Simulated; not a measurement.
# I2Sb2Te4Y2, a composed functional: a self-consistent calculation at fixed positions

Program: an electronic-structure code (development build), plane waves with its own PAW datasets. The cell is a known structure type with other elements put in, then strained and with its atoms displaced. It was generated, and needn't be a real material.

## Input

Lengths are in Å, energies in eV and positions fractional. Keys for the starting density, mixing and convergence are left out.

```yaml
crystal:
  lattice:
    - [-0.003204, 4.413946, -0.091316]
    - [6.78799, -2.212261, -0.031646]
    - [0.345507, 0.2284, -11.011082]
  atoms:
    - { symbol: I, position: [0.350343, 0.725833, 0.918249] }
    - { symbol: I, position: [0.653351, 0.236888, 0.09814] }
    - { symbol: Sb, position: [0.299452, 0.587396, 0.312864] }
    - { symbol: Sb, position: [0.700914, 0.375707, 0.683427] }
    - { symbol: Te, position: [0.077392, 0.143395, 0.759921] }
    - { symbol: Te, position: [0.944479, 0.866192, 0.258869] }
    - { symbol: Te, position: [0.389393, 0.733019, 0.55307] }
    - { symbol: Te, position: [0.61985, 0.282331, 0.422801] }
    - { symbol: "Y", position: [0.030248, 0.01842, 0.515339] }
    - { symbol: "Y", position: [0.011227, 0.018976, 0.997807] }
kpoints:
  mp_grid: { grid: [4, 3, 2], shift: [0.0, 0.5, 0.5] }
magnetization:
  spin_polarized: false
scf:
  occupations: { method: gaussian, width: 0.114 }
  lower_state_search: "off"
hamiltonian:
  pseudopotentials: { kind: paw }
  xc: { exchange: r2scan, correlation: pbe }
basis:
  ecutwfc: 500
```

## Result

- Free energy: -63755.5944 eV per cell, -6375.5594 eV per atom (its zero depends on the PAW datasets)
- Energy extrapolated to zero smearing: -63755.5752 eV per cell
- Valence electrons: 150
- k-points at the start of the run: 12
- Spin: not polarised

Electrons near each atom are the smooth valence density's integral over a sphere (radii in Å: I 1.40, Sb 1.40, Te 1.40, Y 1.40). The spheres may overlap, only waves up to 11 Å⁻¹ are summed, and the values aren't ionic charges.

| Atom | Electrons |
|---|---|
| I 1 | 15.13 |
| I 2 | 15.21 |
| Sb 3 | 12.90 |
| Sb 4 | 12.97 |
| Te 5 | 14.34 |
| Te 6 | 14.19 |
| Te 7 | 14.21 |
| Te 8 | 14.21 |
| Y 9 | 8.91 |
| Y 10 | 8.90 |

Long-wave Fourier components of the smooth valence density, as its integral over the cell times exp(-iG·r), in electrons:

| h k l | d, Å | Re | Im |
|---|---|---|---|
| 0 0 1 | 10.999 | -11.7 | -2.53 |
| 0 1 0 | 6.781 | 10.3 | -4.93 |
| 0 1 1 | 5.886 | 19.6 | 0.59 |
| 0 1 -1 | 5.665 | 1.68 | -1.48 |
| 0 0 2 | 5.500 | 3.18 | 2.91 |
| 0 1 2 | 4.364 | -8.05 | 0.95 |
| 1 -1 0 | 4.199 | -5.15 | 2.16 |
| 1 0 0 | 4.191 | -3.71 | -2.57 |
| 0 1 -2 | 4.185 | 23.1 | 8.99 |
| 1 0 1 | 3.987 | 14.1 | 1.23 |
| 1 -1 1 | 3.957 | -9.27 | 5.06 |
| 1 -1 -1 | 3.889 | 5.21 | 1.96 |
| 1 0 -1 | 3.849 | -1.12 | -1.99 |
| 0 0 3 | 3.666 | 8.98 | 1.57 |

This state isn't known to be the ground state.
